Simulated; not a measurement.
# Si2La2Se2, PBE: a self-consistent calculation at fixed positions

Program: an electronic-structure code (development build), plane waves with its own PAW datasets. The cell is a known structure type with other elements put in, then strained and with its atoms displaced. It was generated, and needn't be a real material.

## Input

Lengths are in Å, energies in eV and positions fractional. Keys for the starting density, mixing and convergence are left out.

```yaml
crystal:
  lattice:
    - [4.093508, -0.013098, 0.000809]
    - [-0.013098, 4.003136, -0.079279]
    - [0.001807, -0.177035, 9.163723]
  atoms:
    - { symbol: Si, position: [0.005399, 0.014845, 0.998572] }
    - { symbol: Si, position: [0.532036, 0.469658, 0.003851] }
    - { symbol: La, position: [0.014114, 0.454833, 0.258462] }
    - { symbol: La, position: [0.505827, 0.973393, 0.711368] }
    - { symbol: Se, position: [0.017, 0.52924, 0.617728] }
    - { symbol: Se, position: [0.508916, 0.971025, 0.380943] }
kpoints:
  mp_grid: { grid: [5, 5, 2], shift: [0.5, 0.0, 0.5] }
magnetization:
  spin_polarized: false
scf:
  occupations: { method: gaussian, width: 0.0602 }
  lower_state_search: "off"
hamiltonian:
  pseudopotentials: { kind: paw }
  xc: pbe
basis:
  ecutwfc: 420
```

## Result

- Free energy: -24715.9350 eV per cell, -4119.3225 eV per atom (its zero depends on the PAW datasets)
- Energy extrapolated to zero smearing: -24715.9309 eV per cell
- Valence electrons: 62
- k-points at the start of the run: 25
- Spin: not polarised

Electrons near each atom are the smooth valence density's integral over a sphere (radii in Å: Si 1.40, La 1.40, Se 1.40). The spheres may overlap, only waves up to 11 Å⁻¹ are summed, and the values aren't ionic charges.

| Atom | Electrons |
|---|---|
| Si 1 | 3.05 |
| Si 2 | 3.03 |
| La 3 | 8.24 |
| La 4 | 8.24 |
| Se 5 | 15.13 |
| Se 6 | 15.09 |

Long-wave Fourier components of the smooth valence density, as its integral over the cell times exp(-iG·r), in electrons:

| h k l | d, Å | Re | Im |
|---|---|---|---|
| 0 0 1 | 9.158 | -18.3 | -0.43 |
| 0 0 2 | 4.579 | -5.98 | -2.51 |
| 1 0 0 | 4.093 | -0.03 | -0.62 |
| 0 1 0 | 4.001 | 0.18 | 3.40 |
| 1 0 1 | 3.737 | 1.76 | 6.78 |
| 1 0 -1 | 3.737 | 0.35 | -5.29 |
| 0 1 -1 | 3.720 | 1.51 | 1.97 |
| 0 1 1 | 3.615 | -3.28 | -10.0 |
| 0 1 -2 | 3.073 | -0.27 | -19.0 |
| 0 0 3 | 3.053 | 18.9 | 1.06 |
| 1 0 2 | 3.052 | -1.91 | -19.2 |
| 1 0 -2 | 3.051 | 1.42 | 19.9 |
| 0 1 2 | 2.956 | 0.60 | 19.6 |
| 1 -1 0 | 2.870 | -26.2 | 3.48 |

This state isn't known to be the ground state.
